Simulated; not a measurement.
# Cu2S4, r2SCAN: a self-consistent calculation at fixed positions

Program: an electronic-structure code (development build), plane waves with its own PAW datasets. The cell is a crystal's, with a point defect. It was generated, and needn't be a real material.

## Input

Lengths are in Å, energies in eV and positions fractional. Keys for the starting density, mixing and convergence are left out.

```yaml
crystal:
  lattice:
    - [0.050701, 5.620911, 0.163646]
    - [5.37505, 0.050701, -0.104563]
    - [2.809565, 2.684482, -5.054259]
  atoms:
    - { symbol: Cu, position: [0.007425, 0.509339, 0.991389] }
    - { symbol: Cu, position: [0.503041, 0.994449, 0.999467] }
    - { symbol: S, position: [0.35826, 0.353777, 0.773312] }
    - { symbol: S, position: [0.640924, 0.127228, 0.223935] }
    - { symbol: S, position: [0.88254, 0.887772, 0.749999] }
    - { symbol: S, position: [0.115575, 0.644478, 0.249588] }
kpoints:
  mp_grid: { grid: [4, 4, 4], shift: [0.5, 0.0, 0.5] }
magnetization:
  spin_polarized: false
scf:
  occupations: { method: fermi_dirac }
  lower_state_search: "off"
hamiltonian:
  pseudopotentials: { kind: paw }
  xc: r2scan
basis:
  ecutwfc: 500
```

## Result

- Free energy: -16882.2520 eV per cell, -2813.7087 eV per atom (its zero depends on the PAW datasets)
- Energy extrapolated to zero smearing: -16882.1088 eV per cell
- Valence electrons: 62
- k-points at the start of the run: 32
- Spin: not polarised

Electrons near each atom are the smooth valence density's integral over a sphere (radii in Å: Cu 1.40, S 1.32). The spheres may overlap, only waves up to 11 Å⁻¹ are summed, and the values aren't ionic charges.

| Atom | Electrons |
|---|---|
| Cu 1 | 18.58 |
| Cu 2 | 18.70 |
| S 3 | 5.08 |
| S 4 | 5.03 |
| S 5 | 5.05 |
| S 6 | 5.00 |

Long-wave Fourier components of the smooth valence density, as the integral over the cell of the density times exp(-iG·r), in electrons:

| h k l | d, Å | Re | Im |
|---|---|---|---|
| 0 0 1 | 5.074 | 35.4 | 0.99 |
| 1 0 0 | 5.040 | 0.99 | -0.44 |
| 0 1 1 | 4.826 | 1.02 | 0.11 |
| 1 0 1 | 4.793 | 0.01 | 0.42 |
| 0 1 0 | 4.672 | 1.01 | 1.25 |
| 1 1 1 | 3.920 | -31.7 | 0.62 |
| 1 -1 0 | 3.842 | -31.5 | 0.31 |
| 1 -1 -1 | 3.170 | -29.3 | -9.38 |
| 1 1 0 | 3.122 | -29.2 | 12.0 |
| 1 1 2 | 3.083 | -29.3 | -10.8 |
| 1 0 -1 | 2.977 | -1.01 | -1.10 |
| 1 -1 1 | 2.966 | -29.0 | 9.57 |
| 0 1 2 | 2.915 | -0.55 | -1.09 |
| 1 0 2 | 2.824 | 0.39 | 1.10 |

This state isn't known to be the ground state.
